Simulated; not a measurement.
# PtS2Cl4, PBE: a self-consistent calculation at fixed positions

Program: an electronic-structure code (development build), plane waves with its own PAW datasets. The system is an isolated atom, molecule or cluster in a periodic box.

## Input

Lengths are in Å, energies in eV and positions fractional. Keys for the starting density, mixing and convergence are left out.

```yaml
crystal:
  lattice:
    - [13.780278, 0.0, 0.0]
    - [0.0, 13.780278, 0.0]
    - [0.0, 0.0, 13.780278]
  atoms:
    - { symbol: Pt, position: [0.5, 0.5, 0.5] }
    - { symbol: S, position: [0.655528979, 0.5, 0.5] }
    - { symbol: S, position: [0.5, 0.655528979, 0.5] }
    - { symbol: Cl, position: [0.3305477, 0.5, 0.5] }
    - { symbol: Cl, position: [0.5, 0.3305477, 0.5] }
    - { symbol: Cl, position: [0.5, 0.5, 0.6694523] }
    - { symbol: Cl, position: [0.5, 0.5, 0.3305477] }
kpoints:
  mp_grid: { grid: [1, 1, 1], shift: [0.0, 0.0, 0.0] }
magnetization:
  spin_polarized: false
scf:
  occupations: { method: fermi_dirac, width: 0.0174 }
  lower_state_search: "off"
hamiltonian:
  pseudopotentials: { kind: paw }
  xc: pbe
basis:
  ecutwfc: 420
```

## Result

- Free energy: -18642.2216 eV per cell, -2663.1745 eV per atom (its zero depends on the PAW datasets)
- Energy extrapolated to zero smearing: -18642.1916 eV per cell
- Valence electrons: 58
- k-points at the start of the run: 1
- Spin: not polarised

Electrons near each atom are the smooth valence density's integral over a sphere (radii in Å: Pt 1.40, S 1.32, Cl 1.28). The spheres may overlap, only waves up to 11 Å⁻¹ are summed, and the values aren't ionic charges.

| Atom | Electrons |
|---|---|
| Pt 1 | 17.54 |
| S 2 | 5.12 |
| S 3 | 5.12 |
| Cl 4 | 6.11 |
| Cl 5 | 6.11 |
| Cl 6 | 6.15 |
| Cl 7 | 6.15 |

Long-wave Fourier components of the smooth valence density, as its integral over the cell times exp(-iG·r), in electrons:

| h k l | d, Å | Re | Im |
|---|---|---|---|
| 0 0 1 | 13.780 | -48.9 | 0.00 |
| 0 1 0 | 13.780 | -50.0 | -1.26 |
| 1 0 0 | 13.780 | -50.0 | -1.26 |
| 0 1 1 | 9.744 | 41.5 | 1.25 |
| 0 1 -1 | 9.744 | 41.5 | 1.25 |
| 1 0 1 | 9.744 | 41.5 | 1.25 |
| 1 0 -1 | 9.744 | 41.5 | 1.25 |
| 1 1 0 | 9.744 | 42.6 | 2.53 |
| 1 -1 0 | 9.744 | 42.6 | 0.00 |
| 1 1 1 | 7.956 | -34.6 | -2.51 |
| 1 1 -1 | 7.956 | -34.6 | -2.51 |
| 1 -1 1 | 7.956 | -34.7 | 0.00 |
| 1 -1 -1 | 7.956 | -34.7 | 0.00 |
| 0 0 2 | 6.890 | 31.6 | 0.00 |

This state isn't known to be the ground state.
